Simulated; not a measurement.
# O6SrNa3Ge2, RPBE: a self-consistent calculation at fixed positions

Program: an electronic-structure code (development build), plane waves with its own PAW datasets. The cell is a crystal's, with a point defect. It was generated, and needn't be a real material.

## Input

Lengths are in Å, energies in eV and positions fractional. Keys for the starting density, mixing and convergence are left out.

```yaml
crystal:
  lattice:
    - [6.153964, 0.007157, 0.060703]
    - [3.07073, -5.485785, -0.031964]
    - [-0.047996, -0.0564, -4.899122]
  atoms:
    - { symbol: O, position: [0.42844, 0.720668, 0.996681] }
    - { symbol: O, position: [0.577991, 0.281362, 0.502845] }
    - { symbol: O, position: [0.847149, 0.721196, 0.507839] }
    - { symbol: O, position: [0.153772, 0.269514, 0.999023] }
    - { symbol: Sr, position: [0.500578, 0.655843, 0.444775] }
    - { symbol: Na, position: [0.491885, 0.342038, 0.927649] }
    - { symbol: Na, position: [0.835447, 0.656184, 0.948098] }
    - { symbol: Na, position: [0.149891, 0.347028, 0.442885] }
    - { symbol: Ge, position: [0.139435, 0.993279, 0.872544] }
    - { symbol: Ge, position: [0.863334, 0.996345, 0.36574] }
    - { symbol: O, position: [0.140202, 0.994034, 0.496137] }
    - { symbol: O, position: [0.860543, 0.996701, 0.98841] }
kpoints:
  mp_grid: { grid: [4, 4, 4], shift: [0.5, 0.0, 0.5] }
magnetization:
  spin_polarized: false
scf:
  occupations: { method: fermi_dirac, width: 0.0494 }
  lower_state_search: "off"
hamiltonian:
  pseudopotentials: { kind: paw }
  xc: rpbe
basis:
  ecutwfc: 420
```

## Result

- Free energy: -20038.7221 eV per cell, -1669.8935 eV per atom (its zero depends on the PAW datasets)
- Energy extrapolated to zero smearing: -20038.7172 eV per cell
- Valence electrons: 101
- k-points at the start of the run: 32
- Spin: not polarised

Electrons near each atom are the smooth valence density's integral over a sphere (radii in Å: O 0.95, Sr 1.40, Na 1.40, Ge 1.40). The spheres may overlap, only waves up to 11 Å⁻¹ are summed, and the values aren't ionic charges.

| Atom | Electrons |
|---|---|
| O 1 | 5.74 |
| O 2 | 5.70 |
| O 3 | 5.68 |
| O 4 | 5.64 |
| Sr 5 | 8.45 |
| Na 6 | 8.57 |
| Na 7 | 8.55 |
| Na 8 | 8.51 |
| Ge 9 | 14.16 |
| Ge 10 | 13.99 |
| O 11 | 5.84 |
| O 12 | 5.78 |

Long-wave Fourier components of the smooth valence density, as its integral over the cell times exp(-iG·r), in electrons:

| h k l | d, Å | Re | Im |
|---|---|---|---|
| 0 1 0 | 5.488 | 13.8 | 0.71 |
| 1 0 0 | 5.372 | 12.2 | 0.07 |
| 1 1 0 | 5.363 | 11.8 | 0.21 |
| 0 0 1 | 4.897 | 0.74 | 1.22 |
| 0 1 1 | 3.696 | 0.20 | 0.57 |
| 1 0 -1 | 3.671 | -8.67 | -3.60 |
| 1 1 -1 | 3.627 | -6.48 | -6.58 |
| 0 1 -1 | 3.613 | 0.34 | 1.89 |
| 1 1 1 | 3.606 | 7.10 | -4.96 |
| 1 0 1 | 3.569 | 5.67 | -6.81 |
| 1 -1 0 | 3.148 | 34.6 | -1.98 |
| 1 2 0 | 3.142 | 35.2 | -0.56 |
| 2 1 0 | 3.076 | -34.3 | -2.41 |
| 0 2 0 | 2.744 | 1.32 | 3.38 |

This state isn't known to be the ground state.
